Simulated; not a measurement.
# CrLiRb2Br6, PBE +U: a self-consistent calculation at fixed positions

Program: an electronic-structure code (development build), plane waves with its own PAW datasets. The cell is a known structure type with other elements put in, at an estimated volume. It was generated, and needn't be a real material.

## Input

Lengths are in Å, energies in eV and positions fractional. Keys for the starting density, mixing and convergence are left out.

```yaml
crystal:
  lattice:
    - [0.0, 5.05164331, 5.05164331]
    - [5.05164331, 0.0, 5.05164331]
    - [5.05164331, 5.05164331, 0.0]
  atoms:
    - { symbol: Cr, position: [0.0, 0.0, 0.0], spin: 3.0 }
    - { symbol: Li, position: [0.5, 0.5, 0.5] }
    - { symbol: Rb, position: [0.25, 0.25, 0.25] }
    - { symbol: Rb, position: [0.75, 0.75, 0.75] }
    - { symbol: Br, position: [0.759321555, 0.240678445, 0.240678445] }
    - { symbol: Br, position: [0.240678445, 0.759321555, 0.759321555] }
    - { symbol: Br, position: [0.240678445, 0.759321555, 0.240678445] }
    - { symbol: Br, position: [0.759321555, 0.240678445, 0.759321555] }
    - { symbol: Br, position: [0.240678445, 0.240678445, 0.759321555] }
    - { symbol: Br, position: [0.759321555, 0.759321555, 0.240678445] }
kpoints:
  mp_grid: { grid: [3, 3, 3], shift: [0.0, 0.0, 0.0] }
magnetization:
  spin_polarized: true
scf:
  occupations: { method: fermi_dirac }
hamiltonian:
  pseudopotentials: { kind: paw }
  xc: pbe
  hubbard:
    projectors: all-electron-ortho-atomic
    sites: [{ species: Cr, l: d, u_eff: 4.18 }]
basis:
  ecutwfc: 420
```

## Result

- Free energy: -26826.4348 eV per cell, -2682.6435 eV per atom (its zero depends on the PAW datasets)
- Energy extrapolated to zero smearing: -26826.4345 eV per cell
- Valence electrons: 77
- k-points at the start of the run: 4
- Spin: collinear
- Total spin moment of the cell: about 3.0 μB

Electrons near each atom are the smooth valence density's integral over a sphere (radii in Å: Cr 1.40, Li 1.40, Rb 1.40, Br 1.40). The spheres may overlap, only waves up to 11 Å⁻¹ are summed, and the values aren't ionic charges. The spin moments are the program's own, from other spheres that don't overlap.

| Atom | Electrons | Spin moment, μB |
|---|---|---|
| Cr 1 | 13.41 | 2.91 |
| Li 2 | 2.69 | -0.02 |
| Rb 3 | 7.46 | 0.00 |
| Rb 4 | 7.46 | 0.00 |
| Br 5 | 6.19 | -0.04 |
| Br 6 | 6.19 | -0.04 |
| Br 7 | 6.19 | -0.04 |
| Br 8 | 6.19 | -0.04 |
| Br 9 | 6.19 | -0.04 |
| Br 10 | 6.19 | -0.04 |

Eigenvalues of the Hubbard occupation matrices (spin up; spin down):

- Cr 1 3d: 0.47 0.47 0.99 0.99 0.99; 0.07 0.07 0.07 0.26 0.26

Long-wave Fourier components of the smooth valence density, as its integral over the cell times exp(-iG·r), in electrons:

| h k l | d, Å | Re | Im |
|---|---|---|---|
| 0 0 1 | 5.833 | 11.8 | 0.00 |
| 0 1 0 | 5.833 | 11.8 | 0.00 |
| 1 0 0 | 5.833 | 11.8 | 0.00 |
| 1 1 1 | 5.833 | 11.8 | 0.00 |
| 0 1 1 | 5.052 | 11.3 | 0.00 |
| 1 0 1 | 5.052 | 11.3 | 0.00 |
| 1 1 0 | 5.052 | 11.3 | 0.00 |
| 1 2 1 | 3.572 | 14.7 | 0.00 |
| 2 1 1 | 3.572 | 14.7 | 0.00 |
| 0 1 -1 | 3.572 | 14.7 | 0.00 |
| 1 0 -1 | 3.572 | 14.7 | 0.00 |
| 1 1 2 | 3.572 | 14.7 | 0.00 |
| 1 -1 0 | 3.572 | 14.7 | 0.00 |
| 0 1 2 | 3.046 | 7.22 | 0.00 |

This state isn't known to be the ground state.
